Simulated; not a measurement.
# SAlOC2H7, r2SCAN: a self-consistent calculation at fixed positions

Program: an electronic-structure code (development build), plane waves with its own PAW datasets. The system is an isolated atom, molecule or cluster in a periodic box.

## Input

Lengths are in Å, energies in eV and positions fractional. Keys for the starting density, mixing and convergence are left out.

```yaml
crystal:
  lattice:
    - [12.280239, 0.0, 0.0]
    - [0.0, 14.323285, 0.0]
    - [0.0, 0.0, 13.923518]
  atoms:
    - { symbol: S, position: [0.440855268, 0.481956015, 0.384861068] }
    - { symbol: Al, position: [0.510615994, 0.520178138, 0.526743095] }
    - { symbol: O, position: [0.629942511, 0.448185681, 0.581578058] }
    - { symbol: C, position: [0.455000051, 0.624037365, 0.603221737] }
    - { symbol: C, position: [0.460334623, 0.359323874, 0.393921829] }
    - { symbol: H, position: [0.627781572, 0.400370035, 0.545141412] }
    - { symbol: H, position: [0.370057489, 0.636262483, 0.575605601] }
    - { symbol: H, position: [0.502033293, 0.682726813, 0.601396845] }
    - { symbol: H, position: [0.449573907, 0.608838684, 0.673617363] }
    - { symbol: H, position: [0.537812656, 0.347848501, 0.407946196] }
    - { symbol: H, position: [0.405066241, 0.336149779, 0.451120771] }
    - { symbol: H, position: [0.439239713, 0.317273187, 0.326382637] }
kpoints:
  mp_grid: { grid: [1, 1, 1], shift: [0.0, 0.0, 0.0] }
magnetization:
  spin_polarized: false
scf:
  occupations: { method: fixed }
  lower_state_search: "off"
hamiltonian:
  pseudopotentials: { kind: paw }
  xc: r2scan
basis:
  ecutwfc: 500
```

## Result

- Free energy: -2630.4789 eV per cell, -219.2066 eV per atom (its zero depends on the PAW datasets)
- Valence electrons: 30
- k-points at the start of the run: 1
- Spin: not polarised

Electrons near each atom are the smooth valence density's integral over a sphere (radii in Å: S 1.32, Al 1.40, O 0.95, C 1.06, H 0.66). The spheres may overlap, only waves up to 11 Å⁻¹ are summed, and the values aren't ionic charges.

| Atom | Electrons |
|---|---|
| S 1 | 5.61 |
| Al 2 | 2.44 |
| O 3 | 5.92 |
| C 4 | 4.61 |
| C 5 | 4.60 |
| H 6 | 1.42 |
| H 7 | 0.83 |
| H 8 | 0.96 |
| H 9 | 0.98 |
| H 10 | 1.03 |
| H 11 | 0.87 |
| H 12 | 0.81 |

Long-wave Fourier components of the smooth valence density, as its integral over the cell times exp(-iG·r), in electrons:

| h k l | d, Å | Re | Im |
|---|---|---|---|
| 0 1 0 | 14.323 | -23.6 | -3.26 |
| 0 0 1 | 13.924 | -23.6 | 0.02 |
| 1 0 0 | 12.280 | -25.3 | -0.53 |
| 0 1 1 | 9.984 | 13.0 | 2.43 |
| 0 1 -1 | 9.984 | 24.2 | 2.90 |
| 1 1 0 | 9.323 | 21.3 | 1.91 |
| 1 -1 0 | 9.323 | 17.9 | -2.97 |
| 1 0 1 | 9.210 | 16.3 | 0.50 |
| 1 0 -1 | 9.210 | 23.2 | -0.99 |
| 1 1 1 | 7.747 | -8.34 | 1.08 |
| 1 1 -1 | 7.747 | -25.5 | -3.03 |
| 1 -1 1 | 7.747 | -16.0 | -0.05 |
| 1 -1 -1 | 7.747 | -11.7 | 5.96 |
| 0 2 0 | 7.162 | 9.73 | 4.68 |

This state isn't known to be the ground state.
